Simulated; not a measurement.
# ZrSe2, revPBE with spin-orbit coupling: a self-consistent calculation at fixed positions

Program: an electronic-structure code (development build), plane waves with its own PAW datasets. The cell is a known structure type with other elements put in, at an estimated volume. It was generated, and needn't be a real material.

## Input

Lengths are in Å, energies in eV and positions fractional. Keys for the starting density, mixing and convergence are left out.

```yaml
crystal:
  lattice:
    - [1.891276, 3.275784, 0.0]
    - [-1.891276, 3.275784, 0.0]
    - [0.0, 0.0, 6.095848]
  atoms:
    - { symbol: Zr, position: [0.0, 0.0, 0.0] }
    - { symbol: Se, position: [0.33333, 0.33334, 0.2492] }
    - { symbol: Se, position: [0.66667, 0.66666, 0.7508] }
kpoints:
  mp_grid: { grid: [6, 6, 3], shift: [0.0, 0.0, 0.0] }
magnetization:
  noncollinear: true
  spin_orbit: true
scf:
  occupations: { method: fermi_dirac }
hamiltonian:
  pseudopotentials: { kind: paw_fr }
  xc: revpbe
basis:
  ecutwfc: 420
```

## Result

- Free energy: -15140.5929 eV per cell, -5046.8643 eV per atom (its zero depends on the PAW datasets)
- Energy extrapolated to zero smearing: -15140.5879 eV per cell
- Valence electrons: 44
- k-points at the start of the run: 17
- Spin: spinor wavefunctions, with every site's spin moment under 0.01 μB

Electrons near each atom are the smooth valence density's integral over a sphere (radii in Å: Zr 1.40, Se 1.40). The spheres may overlap, only waves up to 11 Å⁻¹ are summed, and the values aren't ionic charges.

| Atom | Electrons |
|---|---|
| Zr 1 | 10.01 |
| Se 2 | 15.18 |
| Se 3 | 15.18 |

Long-wave Fourier components of the smooth valence density, as its integral over the cell times exp(-iG·r), in electrons:

| h k l | d, Å | Re | Im |
|---|---|---|---|
| 0 0 1 | 6.096 | 9.86 | 0.00 |
| 1 1 0 | 3.276 | -5.11 | 0.00 |
| 0 1 0 | 3.276 | -5.11 | 0.00 |
| 1 0 0 | 3.276 | -5.11 | 0.00 |
| 0 0 2 | 3.048 | -16.0 | 0.00 |
| 0 1 1 | 2.885 | -12.9 | 0.00 |
| 0 1 -1 | 2.885 | 23.9 | 0.00 |
| 1 0 1 | 2.885 | -12.9 | 0.00 |
| 1 0 -1 | 2.885 | 23.9 | 0.00 |
| 1 1 1 | 2.885 | 23.9 | 0.00 |
| 1 1 -1 | 2.885 | -12.9 | 0.00 |
| 0 1 2 | 2.231 | 12.3 | 0.00 |
| 0 1 -2 | 2.231 | 12.8 | 0.00 |
| 1 0 2 | 2.231 | 12.3 | 0.00 |

This state isn't known to be the ground state.
